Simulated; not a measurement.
# O6Ba2MoCo, PBE: a self-consistent calculation at fixed positions

Program: an electronic-structure code (development build), plane waves with its own PAW datasets. The cell is a slab in vacuum. It was generated, and needn't be a real material.

## Input

Lengths are in Å, energies in eV and positions fractional. Keys for the starting density, mixing and convergence are left out.

```yaml
crystal:
  lattice:
    - [5.768753, 0.0, 0.0]
    - [-2.927005, -4.882031, 0.0]
    - [0.0, 0.0, 14.286503]
  atoms:
    - { symbol: O, position: [0.551357, 0.950277, 0.262768] }
    - { symbol: O, position: [0.040725, 0.922454, 0.280648] }
    - { symbol: O, position: [0.861114, 0.645422, 0.104839] }
    - { symbol: O, position: [0.357561, 0.61705, 0.112322] }
    - { symbol: O, position: [0.378502, 0.154871, 0.113786] }
    - { symbol: O, position: [0.014753, 0.436996, 0.278675] }
    - { symbol: Ba, position: [0.582743, 0.496625, 0.294138] }
    - { symbol: Ba, position: [0.857722, 0.093714, 0.114319] }
    - { symbol: Mo, position: [0.549912, 0.464469, 0.035918] }
    - { symbol: Co, position: [0.169144, 0.753913, 0.194038] }
kpoints:
  mp_grid: { grid: [4, 4, 1], shift: [0.0, 0.0, 0.0] }
magnetization:
  spin_polarized: false
scf:
  occupations: { method: fermi_dirac }
  lower_state_search: "off"
hamiltonian:
  pseudopotentials: { kind: paw }
  xc: pbe
basis:
  ecutwfc: 420
```

## Result

- Free energy: -25382.6298 eV per cell, -2538.2630 eV per atom (its zero depends on the PAW datasets)
- Energy extrapolated to zero smearing: -25382.4379 eV per cell
- Valence electrons: 87
- k-points at the start of the run: 10
- Spin: not polarised

Electrons near each atom are the smooth valence density's integral over a sphere (radii in Å: O 0.95, Ba 1.40, Mo 1.40, Co 1.39). The spheres may overlap, only waves up to 11 Å⁻¹ are summed, and the values aren't ionic charges.

| Atom | Electrons |
|---|---|
| O 1 | 5.43 |
| O 2 | 5.47 |
| O 3 | 5.70 |
| O 4 | 5.57 |
| O 5 | 5.60 |
| O 6 | 5.43 |
| Ba 7 | 7.36 |
| Ba 8 | 7.41 |
| Mo 9 | 13.08 |
| Co 10 | 16.88 |

Long-wave Fourier components of the smooth valence density, as its integral over the cell times exp(-iG·r), in electrons:

| h k l | d, Å | Re | Im |
|---|---|---|---|
| 0 0 1 | 14.287 | 34.4 | -63.1 |
| 0 0 2 | 7.143 | -20.4 | -31.1 |
| 1 -1 0 | 4.986 | -1.11 | -13.1 |
| 1 0 0 | 4.948 | -2.80 | -5.62 |
| 0 1 0 | 4.882 | -10.3 | 14.4 |
| 0 0 3 | 4.762 | -4.12 | 0.03 |
| 1 -1 1 | 4.707 | -2.91 | 2.05 |
| 1 -1 -1 | 4.707 | 13.4 | -15.0 |
| 1 0 1 | 4.675 | -15.4 | -5.69 |
| 1 0 -1 | 4.675 | 0.59 | 3.59 |
| 0 1 1 | 4.620 | 6.70 | 4.83 |
| 0 1 -1 | 4.620 | -23.2 | 0.81 |
| 1 -1 2 | 4.088 | 13.2 | 4.29 |
| 1 -1 -2 | 4.088 | 22.8 | -2.80 |

This state isn't known to be the ground state.
